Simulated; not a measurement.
# HoCs, r2SCAN: a self-consistent calculation at fixed positions

Program: an electronic-structure code (development build), plane waves with its own PAW datasets. The cell is a known structure type with other elements put in, at an estimated volume. It was generated, and needn't be a real material.

## Input

Lengths are in Å, energies in eV and positions fractional. Keys for the starting density, mixing and convergence are left out.

```yaml
crystal:
  lattice:
    - [4.096452, 0.0, 0.0]
    - [0.0, 4.096452, 0.0]
    - [0.0, 0.0, 4.096452]
  atoms:
    - { symbol: Ho, position: [0.0, 0.0, 0.0] }
    - { symbol: Cs, position: [0.5, 0.5, 0.5] }
kpoints:
  mp_grid: { grid: [5, 5, 5], shift: [0.5, 0.5, 0.5] }
magnetization:
  spin_polarized: false
scf:
  occupations: { method: fermi_dirac, width: 0.0807 }
  lower_state_search: standard
hamiltonian:
  pseudopotentials: { kind: paw }
  xc: r2scan
basis:
  ecutwfc: 500
```

## Result

- Free energy: -17011.5535 eV per cell, -8505.7768 eV per atom (its zero depends on the PAW datasets)
- Energy extrapolated to zero smearing: -17011.3730 eV per cell
- Valence electrons: 30
- k-points at the start of the run: 63 (the crystal's symmetry wasn't imposed)
- Spin: not polarised

Electrons near each atom are the smooth valence density's integral over a sphere (radii in Å: Ho 1.40, Cs 1.40). The spheres may overlap, only waves up to 11 Å⁻¹ are summed, and the values aren't ionic charges.

| Atom | Electrons |
|---|---|
| Ho 1 | 18.98 |
| Cs 2 | 6.77 |

Long-wave Fourier components of the smooth valence density, as its integral over the cell times exp(-iG·r), in electrons:

| h k l | d, Å | Re | Im |
|---|---|---|---|
| 0 0 1 | 4.096 | 11.4 | 0.00 |
| 0 1 0 | 4.096 | 11.4 | 0.00 |
| 1 0 0 | 4.096 | 11.4 | 0.00 |
| 0 1 1 | 2.897 | 15.9 | 0.00 |
| 0 1 -1 | 2.897 | 15.9 | 0.00 |
| 1 0 1 | 2.897 | 15.9 | 0.00 |
| 1 0 -1 | 2.897 | 15.9 | 0.00 |
| 1 1 0 | 2.897 | 15.9 | 0.00 |
| 1 -1 0 | 2.897 | 15.9 | 0.00 |
| 1 1 1 | 2.365 | 9.68 | 0.00 |
| 1 1 -1 | 2.365 | 9.68 | 0.00 |
| 1 -1 1 | 2.365 | 9.68 | 0.00 |
| 1 -1 -1 | 2.365 | 9.68 | 0.00 |
| 0 0 2 | 2.048 | 10.6 | 0.00 |

This state isn't known to be the ground state.
